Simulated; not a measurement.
# TeNi3O6, PBE: a self-consistent calculation at fixed positions

Program: an electronic-structure code (development build), plane waves with its own PAW datasets. The cell is strained, with displaced atoms. It was generated, and needn't be a real material.

## Input

Lengths are in Å, energies in eV and positions fractional. Keys for the starting density, mixing and convergence are left out.

```yaml
crystal:
  lattice:
    - [2.496578, 4.339572, 0.00417]
    - [-2.510329, 4.347511, -0.009624]
    - [-2.493355, 1.448985, 4.518977]
  atoms:
    - { symbol: Te, position: [0.71188, 0.580195, 0.147022] }
    - { symbol: Ni, position: [0.476192, 0.976818, 0.515478] }
    - { symbol: Ni, position: [0.23846, 0.557933, 0.639458] }
    - { symbol: Ni, position: [0.015253, 0.018963, 0.026623] }
    - { symbol: O, position: [0.908964, 0.45666, 0.85393] }
    - { symbol: O, position: [0.627374, 0.039876, 0.87748] }
    - { symbol: O, position: [0.294005, 0.781559, 0.85327] }
    - { symbol: O, position: [0.444449, 0.753424, 0.358654] }
    - { symbol: O, position: [0.851145, 0.057593, 0.338859] }
    - { symbol: O, position: [0.094527, 0.455555, 0.335841] }
kpoints:
  mp_grid: { grid: [4, 5, 4], shift: [0.5, 0.0, 0.0] }
magnetization:
  spin_polarized: false
scf:
  occupations: { method: fermi_dirac }
  lower_state_search: "off"
hamiltonian:
  pseudopotentials: { kind: paw }
  xc: pbe
basis:
  ecutwfc: 420
```

## Result

- Free energy: -27893.5305 eV per cell, -2789.3531 eV per atom (its zero depends on the PAW datasets)
- Energy extrapolated to zero smearing: -27893.3699 eV per cell
- Valence electrons: 106
- k-points at the start of the run: 40
- Spin: not polarised

Electrons near each atom are the smooth valence density's integral over a sphere (radii in Å: Te 1.40, Ni 1.38, O 0.95). The spheres may overlap, only waves up to 11 Å⁻¹ are summed, and the values aren't ionic charges.

| Atom | Electrons |
|---|---|
| Te 1 | 15.37 |
| Ni 2 | 18.28 |
| Ni 3 | 17.85 |
| Ni 4 | 18.75 |
| O 5 | 5.79 |
| O 6 | 5.77 |
| O 7 | 5.69 |
| O 8 | 5.87 |
| O 9 | 5.70 |
| O 10 | 5.83 |

Long-wave Fourier components of the smooth valence density, as its integral over the cell times exp(-iG·r), in electrons:

| h k l | d, Å | Re | Im |
|---|---|---|---|
| 0 0 1 | 4.527 | -1.53 | 0.37 |
| 1 1 0 | 4.139 | 1.34 | -6.30 |
| 1 0 0 | 4.132 | 0.30 | -6.80 |
| 0 1 1 | 4.131 | 2.95 | -7.95 |
| 0 1 0 | 3.668 | 7.04 | 14.8 |
| 1 1 1 | 3.657 | 4.45 | -13.5 |
| 1 0 -1 | 3.645 | 6.77 | 21.6 |
| 1 0 1 | 2.678 | 37.2 | 11.9 |
| 1 1 -1 | 2.676 | 33.7 | -11.5 |
| 0 1 2 | 2.668 | 34.2 | 11.1 |
| 1 2 1 | 2.510 | 31.6 | -3.61 |
| 1 -1 -1 | 2.503 | 30.9 | 2.26 |
| 2 1 0 | 2.503 | 33.7 | -1.72 |
| 0 1 -1 | 2.308 | 5.31 | 0.00 |

This state isn't known to be the ground state.
